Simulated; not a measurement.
# PrC2Ni, PBE: a self-consistent calculation at fixed positions

Program: an electronic-structure code (development build), plane waves with its own PAW datasets. The cell is a known structure type with other elements put in, then strained and with its atoms displaced. It was generated, and needn't be a real material.

## Input

Lengths are in Å, energies in eV and positions fractional. Keys for the starting density, mixing and convergence are left out.

```yaml
crystal:
  lattice:
    - [-3.494949, 0.022607, -0.022305]
    - [0.033184, -2.320953, 3.062751]
    - [0.004607, 2.243574, 3.005019]
  atoms:
    - { symbol: Pr, position: [0.002702, 0.018753, 0.988395] }
    - { symbol: C, position: [0.515198, 0.153266, 0.459248] }
    - { symbol: C, position: [0.513881, 0.456969, 0.150537] }
    - { symbol: Ni, position: [0.517431, 0.626463, 0.620754] }
kpoints:
  mp_grid: { grid: [5, 5, 5], shift: [0.0, 0.0, 0.0] }
magnetization:
  spin_polarized: false
scf:
  occupations: { method: fermi_dirac }
  lower_state_search: "off"
hamiltonian:
  pseudopotentials: { kind: paw }
  xc: pbe
basis:
  ecutwfc: 420
```

## Result

- Free energy: -13276.5544 eV per cell, -3319.1386 eV per atom (its zero depends on the PAW datasets)
- Energy extrapolated to zero smearing: -13276.3615 eV per cell
- Valence electrons: 39
- k-points at the start of the run: 63
- Spin: not polarised

Electrons near each atom are the smooth valence density's integral over a sphere (radii in Å: Pr 1.40, C 1.06, Ni 1.38). The spheres may overlap, only waves up to 11 Å⁻¹ are summed, and the values aren't ionic charges.

| Atom | Electrons |
|---|---|
| Pr 1 | 10.60 |
| C 2 | 4.22 |
| C 3 | 4.21 |
| Ni 4 | 18.43 |

Long-wave Fourier components of the smooth valence density, as its integral over the cell times exp(-iG·r), in electrons:

| h k l | d, Å | Re | Im |
|---|---|---|---|
| 0 1 0 | 3.692 | -4.28 | 6.70 |
| 0 0 1 | 3.603 | -4.67 | 7.74 |
| 1 0 0 | 3.494 | -13.0 | 1.98 |
| 0 1 1 | 3.033 | 2.16 | -10.9 |
| 1 -1 0 | 2.561 | 14.5 | 6.20 |
| 1 1 0 | 2.516 | 12.6 | -8.29 |
| 1 0 1 | 2.512 | 13.0 | -7.30 |
| 1 0 -1 | 2.505 | 14.4 | 5.05 |
| 1 -1 -1 | 2.305 | 4.67 | -9.60 |
| 0 1 -1 | 2.282 | 13.6 | -1.05 |
| 1 1 1 | 2.277 | 6.67 | 9.02 |
| 1 -1 1 | 1.921 | -7.19 | 1.03 |
| 1 1 -1 | 1.900 | -7.15 | 0.95 |
| 0 2 1 | 1.866 | 9.74 | 7.36 |

This state isn't known to be the ground state.
